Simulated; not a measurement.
# NiSnYb, PBE: a self-consistent calculation at fixed positions

Program: an electronic-structure code (development build), plane waves with its own PAW datasets. The cell is a crystal's, with a point defect. It was generated, and needn't be a real material.

## Input

Lengths are in Å, energies in eV and positions fractional. Keys for the starting density, mixing and convergence are left out.

```yaml
crystal:
  lattice:
    - [-0.019874, 3.080863, 3.125442]
    - [3.109096, -0.004833, 3.110402]
    - [3.110648, 3.067374, -0.006385]
  atoms:
    - { symbol: Ni, position: [0.520248, 0.48318, 0.50332] }
    - { symbol: Sn, position: [0.266778, 0.217996, 0.25575] }
    - { symbol: Yb, position: [0.995552, 0.998326, 0.01203] }
kpoints:
  mp_grid: { grid: [5, 5, 5], shift: [0.5, 0.5, 0.5] }
magnetization:
  spin_polarized: false
scf:
  occupations: { method: fermi_dirac, width: 0.0718 }
  lower_state_search: "off"
hamiltonian:
  pseudopotentials: { kind: paw }
  xc: pbe
basis:
  ecutwfc: 420
```

## Result

- Free energy: -25658.1311 eV per cell, -8552.7104 eV per atom (its zero depends on the PAW datasets)
- Energy extrapolated to zero smearing: -25658.0846 eV per cell
- Valence electrons: 56
- k-points at the start of the run: 63
- Spin: not polarised

Electrons near each atom are the smooth valence density's integral over a sphere (radii in Å: Ni 1.38, Sn 1.40, Yb 1.40). The spheres may overlap, only waves up to 11 Å⁻¹ are summed, and the values aren't ionic charges.

| Atom | Electrons |
|---|---|
| Ni 1 | 17.58 |
| Sn 2 | 12.69 |
| Yb 3 | 22.37 |

Long-wave Fourier components of the smooth valence density, as its integral over the cell times exp(-iG·r), in electrons:

| h k l | d, Å | Re | Im |
|---|---|---|---|
| 1 0 0 | 3.605 | 2.47 | -6.97 |
| 0 0 1 | 3.584 | 2.96 | -10.4 |
| 0 1 0 | 3.582 | 5.31 | -10.6 |
| 1 1 1 | 3.574 | 2.76 | 9.29 |
| 1 1 0 | 3.121 | 22.2 | -0.47 |
| 0 1 1 | 3.120 | 22.2 | -1.31 |
| 1 0 1 | 3.076 | 22.0 | -1.65 |
| 1 0 -1 | 2.214 | 30.2 | -0.25 |
| 1 2 1 | 2.199 | 30.0 | 1.87 |
| 1 -1 0 | 2.197 | 29.6 | -4.14 |
| 2 1 1 | 2.194 | 29.9 | -2.29 |
| 0 1 -1 | 2.188 | 29.8 | 3.90 |
| 1 1 2 | 2.184 | 29.9 | -2.03 |
| 1 -1 -1 | 1.886 | 2.65 | 7.66 |

This state isn't known to be the ground state.
